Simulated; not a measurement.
# As2Cu2Ag2, a composed functional: a self-consistent calculation at fixed positions

Program: an electronic-structure code (development build), plane waves with its own PAW datasets. The cell is a known structure type with other elements put in, then strained and with its atoms displaced. It was generated, and needn't be a real material.

## Input

Lengths are in Å, energies in eV and positions fractional. Keys for the starting density, mixing and convergence are left out.

```yaml
crystal:
  lattice:
    - [4.160001, -0.112011, 0.039958]
    - [-2.177005, 3.62706, -0.090926]
    - [0.077057, -0.157984, 7.969327]
  atoms:
    - { symbol: As, position: [0.357662, 0.687931, 0.252728] }
    - { symbol: As, position: [0.666362, 0.328258, 0.745013] }
    - { symbol: Cu, position: [0.332126, 0.656233, 0.753491] }
    - { symbol: Cu, position: [0.664233, 0.34799, 0.244284] }
    - { symbol: Ag, position: [0.012429, 0.01389, 0.997267] }
    - { symbol: Ag, position: [0.989234, 0.988402, 0.495838] }
kpoints:
  mp_grid: { grid: [5, 5, 3], shift: [0.0, 0.0, 0.5] }
magnetization:
  spin_polarized: false
scf:
  occupations: { method: gaussian, width: 0.035 }
  lower_state_search: "off"
hamiltonian:
  pseudopotentials: { kind: paw }
  xc: { exchange: { b88: 0.78, rpw86: 0.22 }, correlation: pbe }
basis:
  ecutwfc: 420
```

## Result

- Free energy: -38248.1223 eV per cell, -6374.6871 eV per atom (its zero depends on the PAW datasets)
- Energy extrapolated to zero smearing: -38248.1215 eV per cell
- Valence electrons: 106
- k-points at the start of the run: 38
- Spin: not polarised

Electrons near each atom are the smooth valence density's integral over a sphere (radii in Å: As 1.40, Cu 1.40, Ag 1.40). The spheres may overlap, only waves up to 11 Å⁻¹ are summed, and the values aren't ionic charges.

| Atom | Electrons |
|---|---|
| As 1 | 13.99 |
| As 2 | 13.99 |
| Cu 3 | 18.56 |
| Cu 4 | 18.56 |
| Ag 5 | 17.86 |
| Ag 6 | 17.86 |

Long-wave Fourier components of the smooth valence density, as its integral over the cell times exp(-iG·r), in electrons:

| h k l | d, Å | Re | Im |
|---|---|---|---|
| 0 0 1 | 7.964 | 0.38 | -0.16 |
| 0 0 2 | 3.982 | -25.9 | 0.51 |
| 1 -1 0 | 3.676 | 3.79 | 0.00 |
| 0 1 0 | 3.565 | 0.94 | 0.51 |
| 1 0 0 | 3.509 | -0.19 | 0.61 |
| 1 -1 1 | 3.384 | -9.12 | -1.15 |
| 0 1 -1 | 3.302 | 5.41 | -1.43 |
| 1 -1 -1 | 3.293 | 8.91 | 1.37 |
| 1 0 -1 | 3.216 | -8.88 | -3.39 |
| 0 1 1 | 3.208 | -6.01 | -2.92 |
| 1 0 1 | 3.206 | 8.55 | -0.41 |
| 1 -1 2 | 2.751 | 42.7 | 1.39 |
| 0 1 -2 | 2.709 | 48.9 | -2.20 |
| 0 0 3 | 2.655 | -1.01 | -0.33 |

This state isn't known to be the ground state.
